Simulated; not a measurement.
# ThPd2Ge2, PBE0: a self-consistent calculation at fixed positions

Program: an electronic-structure code (development build), plane waves with its own PAW datasets. The cell matches entry 1539345 of the Crystallography Open Database, at 1.000 times its volume per atom.

## Input

Lengths are in Å, energies in eV and positions fractional. Keys for the starting density, mixing and convergence are left out.

```yaml
crystal:
  lattice:
    - [0.0, 4.294947, 0.0]
    - [4.294947, 0.0, 0.0]
    - [2.147473, 2.147473, -5.051937]
  atoms:
    - { symbol: Th, position: [0.0, 0.0, 0.0] }
    - { symbol: Pd, position: [0.75, 0.25, 0.5] }
    - { symbol: Pd, position: [0.25, 0.75, 0.5] }
    - { symbol: Ge, position: [0.375, 0.375, 0.25] }
    - { symbol: Ge, position: [0.625, 0.625, 0.75] }
kpoints:
  mp_grid: { grid: [3, 3, 2], shift: [0, 0, 0] }
magnetization:
  spin_polarized: false
scf:
  occupations: { method: fermi_dirac }
hamiltonian:
  pseudopotentials: { kind: paw }
  xc: pbe0
basis:
  ecutwfc: 420
```

## Result

The hybrid ran on the mesh above. Its free energy and density were then corrected to a 5×5×4 mesh, by adding the change that a PBE run showed between the two meshes.

- Free energy: -35778.4106 eV per cell, -7155.6821 eV per atom (its zero depends on the PAW datasets)
- Valence electrons: 76
- k-points at the start of the run: 8
- Spin: not polarised

Electrons near each atom are the smooth valence density's integral over a sphere (radii in Å: Th 1.40, Pd 1.40, Ge 1.40). The spheres may overlap, only waves up to 11 Å⁻¹ are summed, and the values aren't ionic charges.

| Atom | Electrons |
|---|---|
| Th 1 | 8.40 |
| Pd 2 | 17.61 |
| Pd 3 | 17.61 |
| Ge 4 | 13.30 |
| Ge 5 | 13.30 |

Long-wave Fourier components of the smooth valence density, as its integral over the cell times exp(-iG·r), in electrons:

| h k l | d, Å | Re | Im |
|---|---|---|---|
| 0 0 1 | 5.052 | -22.9 | 0.00 |
| 0 1 0 | 3.953 | -9.78 | 0.00 |
| 0 1 1 | 3.953 | -9.79 | 0.00 |
| 1 0 0 | 3.953 | -9.78 | 0.00 |
| 1 0 1 | 3.953 | -9.79 | 0.00 |
| 1 1 1 | 3.037 | -0.43 | 0.00 |
| 1 -1 0 | 3.037 | -0.44 | 0.00 |
| 0 1 2 | 2.650 | 15.4 | 0.00 |
| 0 1 -1 | 2.650 | 15.4 | 0.00 |
| 1 0 2 | 2.650 | 15.4 | 0.00 |
| 1 0 -1 | 2.650 | 15.4 | 0.00 |
| 1 1 0 | 2.603 | 23.2 | 0.00 |
| 1 -1 1 | 2.603 | 23.2 | 0.00 |
| 1 -1 -1 | 2.603 | 23.2 | 0.00 |

This state isn't known to be the ground state.
